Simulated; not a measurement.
# Pb2Nd6, PBE: a self-consistent calculation at fixed positions

Program: an electronic-structure code (development build), plane waves with its own PAW datasets. The cell is a known structure type with other elements put in, then strained and with its atoms displaced. It was generated, and needn't be a real material.

## Input

Lengths are in Å, energies in eV and positions fractional. Keys for the starting density, mixing and convergence are left out.

```yaml
crystal:
  lattice:
    - [2.907082, 5.087661, 0.022466]
    - [-3.038597, 5.163592, 0.09125]
    - [-0.121725, 0.116185, 10.516798]
  atoms:
    - { symbol: Pb, position: [0.287242, 0.362717, 0.242462] }
    - { symbol: Pb, position: [0.6863, 0.650954, 0.725816] }
    - { symbol: Nd, position: [0.991012, 0.98407, 0.252106] }
    - { symbol: Nd, position: [0.017722, 0.985726, 0.711301] }
    - { symbol: Nd, position: [0.28584, 0.382935, 0.586394] }
    - { symbol: Nd, position: [0.689203, 0.685784, 0.106864] }
    - { symbol: Nd, position: [0.335243, 0.355598, 0.90542] }
    - { symbol: Nd, position: [0.634077, 0.714259, 0.428836] }
kpoints:
  mp_grid: { grid: [4, 4, 2], shift: [0.5, 0.5, 0.0] }
magnetization:
  spin_polarized: false
scf:
  occupations: { method: fermi_dirac }
  lower_state_search: "off"
hamiltonian:
  pseudopotentials: { kind: paw }
  xc: pbe
basis:
  ecutwfc: 420
```

## Result

- Free energy: -67788.5857 eV per cell, -8473.5732 eV per atom (its zero depends on the PAW datasets)
- Energy extrapolated to zero smearing: -67786.5958 eV per cell
- Valence electrons: 112
- k-points at the start of the run: 16
- Spin: not polarised

Electrons near each atom are the smooth valence density's integral over a sphere (radii in Å: Pb 1.40, Nd 1.40). The spheres may overlap, only waves up to 11 Å⁻¹ are summed, and the values aren't ionic charges.

| Atom | Electrons |
|---|---|
| Pb 1 | 12.07 |
| Pb 2 | 12.10 |
| Nd 3 | 11.48 |
| Nd 4 | 11.48 |
| Nd 5 | 11.54 |
| Nd 6 | 11.50 |
| Nd 7 | 11.47 |
| Nd 8 | 11.52 |

Long-wave Fourier components of the smooth valence density, as its integral over the cell times exp(-iG·r), in electrons:

| h k l | d, Å | Re | Im |
|---|---|---|---|
| 0 0 1 | 10.513 | -6.61 | -0.23 |
| 0 0 2 | 5.256 | -24.0 | -10.7 |
| 0 1 0 | 5.198 | -13.6 | 7.23 |
| 1 1 0 | 5.123 | -13.9 | 3.87 |
| 1 0 0 | 5.086 | -4.48 | -2.83 |
| 0 1 1 | 4.718 | -0.58 | -7.67 |
| 1 1 1 | 4.646 | 0.88 | 6.75 |
| 0 1 -1 | 4.604 | -2.67 | -0.92 |
| 1 0 -1 | 4.594 | -1.33 | 0.81 |
| 1 1 -1 | 4.567 | -3.03 | 0.90 |
| 1 0 1 | 4.563 | -1.03 | -0.74 |
| 0 1 2 | 3.755 | -6.74 | 1.03 |
| 1 1 2 | 3.709 | -15.4 | 0.67 |
| 1 0 -2 | 3.671 | -19.3 | 6.21 |

This state isn't known to be the ground state.
